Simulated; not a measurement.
# NZr, a composed functional: a self-consistent calculation at fixed positions

Program: an electronic-structure code (development build), plane waves with its own PAW datasets. The cell is a known structure type with other elements put in, at an estimated volume. It was generated, and needn't be a real material.

## Input

Lengths are in Å, energies in eV and positions fractional. Keys for the starting density, mixing and convergence are left out.

```yaml
crystal:
  lattice:
    - [0.0, 2.161091, 2.161091]
    - [2.161091, 0.0, 2.161091]
    - [2.161091, 2.161091, 0.0]
  atoms:
    - { symbol: "N", position: [0.5, 0.5, 0.5] }
    - { symbol: Zr, position: [0.0, 0.0, 0.0] }
kpoints:
  mp_grid: { grid: [4, 4, 4], shift: [0, 0, 0] }
magnetization:
  spin_polarized: false
scf:
  occupations: { method: fermi_dirac }
hamiltonian:
  pseudopotentials: { kind: paw }
  xc: { exchange: pbe, correlation: pbe, exx: { coeff: 0.171 } }
basis:
  ecutwfc: 420
```

## Result

The hybrid ran on the mesh above. Its free energy and density were then corrected to a 7×7×7 mesh, by adding the change that a PBE run showed between the two meshes.

- Free energy: -4572.0145 eV per cell, -2286.0073 eV per atom (its zero depends on the PAW datasets)
- Valence electrons: 17
- k-points at the start of the run: 8
- Spin: not polarised

Electrons near each atom are the smooth valence density's integral over a sphere (radii in Å: N 1.02, Zr 1.40). The spheres may overlap, only waves up to 11 Å⁻¹ are summed, and the values aren't ionic charges.

| Atom | Electrons |
|---|---|
| N 1 | 5.26 |
| Zr 2 | 10.90 |

Long-wave Fourier components of the smooth valence density, as its integral over the cell times exp(-iG·r), in electrons:

| h k l | d, Å | Re | Im |
|---|---|---|---|
| 0 1 0 | 2.495 | 1.76 | 0.00 |
| 1 0 0 | 2.495 | 1.76 | 0.00 |
| 1 1 1 | 2.495 | 1.76 | 0.00 |
| 0 0 1 | 2.495 | 1.76 | 0.00 |
| 0 1 1 | 2.161 | 6.11 | 0.00 |
| 1 0 1 | 2.161 | 6.11 | 0.00 |
| 1 1 0 | 2.161 | 6.11 | 0.00 |
| 0 1 -1 | 1.528 | 2.62 | 0.00 |
| 1 0 -1 | 1.528 | 2.62 | 0.00 |
| 1 1 2 | 1.528 | 2.62 | 0.00 |
| 1 2 1 | 1.528 | 2.62 | 0.00 |
| 1 -1 0 | 1.528 | 2.62 | 0.00 |
| 2 1 1 | 1.528 | 2.62 | 0.00 |
| 0 2 1 | 1.303 | 0.08 | 0.00 |

This state isn't known to be the ground state.
